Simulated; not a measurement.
# Rb2Mn2O6, LDA with on-site exact exchange: a self-consistent calculation at fixed positions

Program: an electronic-structure code (development build), plane waves with its own PAW datasets. The cell is a known structure type with other elements put in, at an estimated volume. It was generated, and needn't be a real material.

## Input

Lengths are in Å, energies in eV and positions fractional. Keys for the starting density, mixing and convergence are left out.

```yaml
crystal:
  lattice:
    - [-3.96113036, -2.88898579, 2.90964766]
    - [-3.96113036, 2.88898579, -2.90964766]
    - [0.0, 2.88898579, 2.90964766]
  atoms:
    - { symbol: Rb, position: [0.0, 0.0, 0.0] }
    - { symbol: Rb, position: [0.5, 0.5, 0.0] }
    - { symbol: Mn, position: [0.0103, 0.4897, 0.5206] }
    - { symbol: Mn, position: [0.5103, 0.9897, 0.5206] }
    - { symbol: O, position: [0.2322, 0.7678, 0.4644] }
    - { symbol: O, position: [0.7322, 0.2678, 0.4644] }
    - { symbol: O, position: [0.2316, 0.2684, 0.4906] }
    - { symbol: O, position: [0.7316, 0.7684, 0.4906] }
    - { symbol: O, position: [0.4953, 0.0047, 0.9632] }
    - { symbol: O, position: [0.9953, 0.5047, 0.9632] }
kpoints:
  mp_grid: { grid: [3, 3, 5], shift: [0.5, 0.5, 0.5] }
magnetization:
  spin_polarized: true
scf:
  occupations: { method: fermi_dirac }
hamiltonian:
  pseudopotentials: { kind: paw }
  xc: lda
  hubbard:
    projectors: all-electron-ortho-atomic
    sites: [{ species: Mn, l: d, exx: { coeff: 0.11 } }]
basis:
  ecutwfc: 420
```

## Result

- Free energy: -17347.4199 eV per cell, -1734.7420 eV per atom (its zero depends on the PAW datasets)
- Energy extrapolated to zero smearing: -17347.2830 eV per cell
- Valence electrons: 84
- k-points at the start of the run: 16
- Spin: collinear
- Total spin moment of the cell: about 4.1 μB

Electrons near each atom are the smooth valence density's integral over a sphere (radii in Å: Rb 1.40, Mn 1.40, O 0.95). The spheres may overlap, only waves up to 11 Å⁻¹ are summed, and the values aren't ionic charges. The spin moments are the program's own, from other spheres that don't overlap.

| Atom | Electrons | Spin moment, μB |
|---|---|---|
| Rb 1 | 7.54 | -0.01 |
| Rb 2 | 7.54 | -0.01 |
| Mn 3 | 15.09 | 2.30 |
| Mn 4 | 15.09 | 2.30 |
| O 5 | 5.49 | -0.29 |
| O 6 | 5.49 | -0.29 |
| O 7 | 5.52 | -0.17 |
| O 8 | 5.52 | -0.17 |
| O 9 | 5.52 | -0.17 |
| O 10 | 5.52 | -0.17 |

Long-wave Fourier components of the smooth valence density, as its integral over the cell times exp(-iG·r), in electrons:

| h k l | d, Å | Re | Im |
|---|---|---|---|
| 0 0 1 | 4.100 | -22.1 | 2.59 |
| 1 -1 0 | 4.100 | -22.1 | 2.59 |
| 1 1 0 | 3.961 | -22.1 | 0.00 |
| 1 -1 1 | 2.910 | 18.4 | -6.48 |
| 1 -1 -1 | 2.889 | 19.3 | 0.00 |
| 0 2 0 | 2.849 | 19.1 | 5.99 |
| 1 1 1 | 2.849 | 19.1 | -5.99 |
| 1 1 -1 | 2.849 | 19.1 | 5.99 |
| 2 0 0 | 2.849 | 19.1 | -5.99 |
| 0 2 -1 | 2.345 | 9.12 | -11.8 |
| 2 0 1 | 2.345 | 9.12 | 11.8 |
| 0 2 1 | 2.334 | 9.59 | 0.00 |
| 2 0 -1 | 2.334 | 9.59 | 0.00 |
| 0 0 2 | 2.050 | 35.6 | 2.22 |

This state isn't known to be the ground state.
